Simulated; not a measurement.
# C4O8, PBE: a self-consistent calculation at fixed positions

Program: an electronic-structure code (development build), plane waves with its own PAW datasets. The cell is strained, with displaced atoms. It was generated, and needn't be a real material.

## Input

Lengths are in Å, energies in eV and positions fractional. Keys for the starting density, mixing and convergence are left out.

```yaml
crystal:
  lattice:
    - [5.63295575, 0.01836783, 0.03205259]
    - [0.01836783, 5.63929225, -0.02355415]
    - [0.03205259, -0.02355415, 5.61105698]
  atoms:
    - { symbol: C, position: [0.99268437, 0.99140402, 0.00211402] }
    - { symbol: C, position: [0.49970382, 0.00729025, 0.50567972] }
    - { symbol: C, position: [0.49434879, 0.50965073, 0.00089811] }
    - { symbol: C, position: [0.99402586, 0.49571485, 0.50779649] }
    - { symbol: O, position: [0.10149008, 0.10382052, 0.11021549] }
    - { symbol: O, position: [0.38105197, 0.89803459, 0.60766097] }
    - { symbol: O, position: [0.60340715, 0.39281088, 0.89700354] }
    - { symbol: O, position: [0.89392603, 0.60377215, 0.38629225] }
    - { symbol: O, position: [0.88952964, 0.89405507, 0.8859569] }
    - { symbol: O, position: [0.61109237, 0.10249299, 0.38256999] }
    - { symbol: O, position: [0.38413871, 0.60958825, 0.10908654] }
    - { symbol: O, position: [0.11493611, 0.38149012, 0.61525619] }
kpoints:
  mp_grid: { grid: [3, 3, 3], shift: [0.5, 0.0, 0.5] }
magnetization:
  spin_polarized: false
scf:
  occupations: { method: cold, width: 0.0279 }
  lower_state_search: "off"
hamiltonian:
  pseudopotentials: { kind: paw }
  xc: pbe
basis:
  ecutwfc: 420
```

## Result

- Free energy: -5533.6889 eV per cell, -461.1407 eV per atom (its zero depends on the PAW datasets)
- Energy extrapolated to zero smearing: -5533.6889 eV per cell
- Valence electrons: 64
- k-points at the start of the run: 14
- Spin: not polarised

Electrons near each atom are the smooth valence density's integral over a sphere (radii in Å: C 1.06, O 0.95). The spheres may overlap, only waves up to 11 Å⁻¹ are summed, and the values aren't ionic charges.

| Atom | Electrons |
|---|---|
| C 1 | 7.29 |
| C 2 | 7.01 |
| C 3 | 7.40 |
| C 4 | 6.73 |
| O 5 | 6.22 |
| O 6 | 6.21 |
| O 7 | 6.25 |
| O 8 | 6.19 |
| O 9 | 6.31 |
| O 10 | 6.21 |
| O 11 | 6.33 |
| O 12 | 6.11 |

Long-wave Fourier components of the smooth valence density, as its integral over the cell times exp(-iG·r), in electrons:

| h k l | d, Å | Re | Im |
|---|---|---|---|
| 0 1 0 | 5.639 | 0.56 | -0.20 |
| 1 0 0 | 5.633 | 0.37 | -0.41 |
| 0 0 1 | 5.611 | 0.43 | -0.08 |
| 1 1 0 | 3.998 | 0.45 | 0.28 |
| 1 0 1 | 3.998 | 0.39 | 0.45 |
| 0 1 -1 | 3.994 | -0.72 | 0.52 |
| 1 -1 0 | 3.972 | 0.28 | 0.26 |
| 0 1 1 | 3.961 | -0.16 | 0.60 |
| 1 0 -1 | 3.953 | -0.71 | 0.19 |
| 1 -1 1 | 3.264 | 25.8 | 1.33 |
| 1 1 1 | 3.259 | 26.5 | 0.35 |
| 1 1 -1 | 3.253 | 26.1 | 1.18 |
| 1 -1 -1 | 3.221 | 25.4 | -0.23 |
| 0 2 0 | 2.820 | 15.5 | 0.05 |

This state isn't known to be the ground state.
